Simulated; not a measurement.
# TbP, PBE: a self-consistent calculation at fixed positions

Program: an electronic-structure code (development build), plane waves with its own PAW datasets. The cell matches entry 9008736 of the Crystallography Open Database, at 0.990 times its volume per atom.

## Input

Lengths are in Å, energies in eV and positions fractional. Keys for the starting density, mixing and convergence are left out.

```yaml
crystal:
  lattice:
    - [0.0, 2.834318, 2.834318]
    - [2.834318, 0.0, 2.834318]
    - [2.834318, 2.834318, 0.0]
  atoms:
    - { symbol: Tb, position: [0.0, 0.0, 0.0] }
    - { symbol: P, position: [0.5, 0.5, 0.5] }
kpoints:
  mp_grid: { grid: [6, 6, 6], shift: [0.0, 0.0, 0.0] }
magnetization:
  spin_polarized: false
scf:
  occupations: { method: fermi_dirac, width: 0.0861 }
  lower_state_search: "off"
hamiltonian:
  pseudopotentials: { kind: paw }
  xc: pbe
basis:
  ecutwfc: 420
```

## Result

- Free energy: -10697.1286 eV per cell, -5348.5643 eV per atom (its zero depends on the PAW datasets)
- Energy extrapolated to zero smearing: -10696.7949 eV per cell
- Valence electrons: 24
- k-points at the start of the run: 16
- Spin: not polarised

Electrons near each atom are the smooth valence density's integral over a sphere (radii in Å: Tb 1.40, P 1.39). The spheres may overlap, only waves up to 11 Å⁻¹ are summed, and the values aren't ionic charges.

| Atom | Electrons |
|---|---|
| Tb 1 | 16.86 |
| P 2 | 4.58 |

Long-wave Fourier components of the smooth valence density, as its integral over the cell times exp(-iG·r), in electrons:

| h k l | d, Å | Re | Im |
|---|---|---|---|
| 1 1 1 | 3.273 | 10.2 | 0.00 |
| 0 0 1 | 3.273 | 10.2 | 0.00 |
| 0 1 0 | 3.273 | 10.2 | 0.00 |
| 1 0 0 | 3.273 | 10.2 | 0.00 |
| 0 1 1 | 2.834 | 12.7 | 0.00 |
| 1 0 1 | 2.834 | 12.7 | 0.00 |
| 1 1 0 | 2.834 | 12.7 | 0.00 |
| 1 2 1 | 2.004 | 8.00 | 0.00 |
| 2 1 1 | 2.004 | 8.00 | 0.00 |
| 0 1 -1 | 2.004 | 8.00 | 0.00 |
| 1 0 -1 | 2.004 | 8.00 | 0.00 |
| 1 1 2 | 2.004 | 8.00 | 0.00 |
| 1 -1 0 | 2.004 | 8.00 | 0.00 |
| 0 2 1 | 1.709 | 6.13 | 0.00 |

This state isn't known to be the ground state.
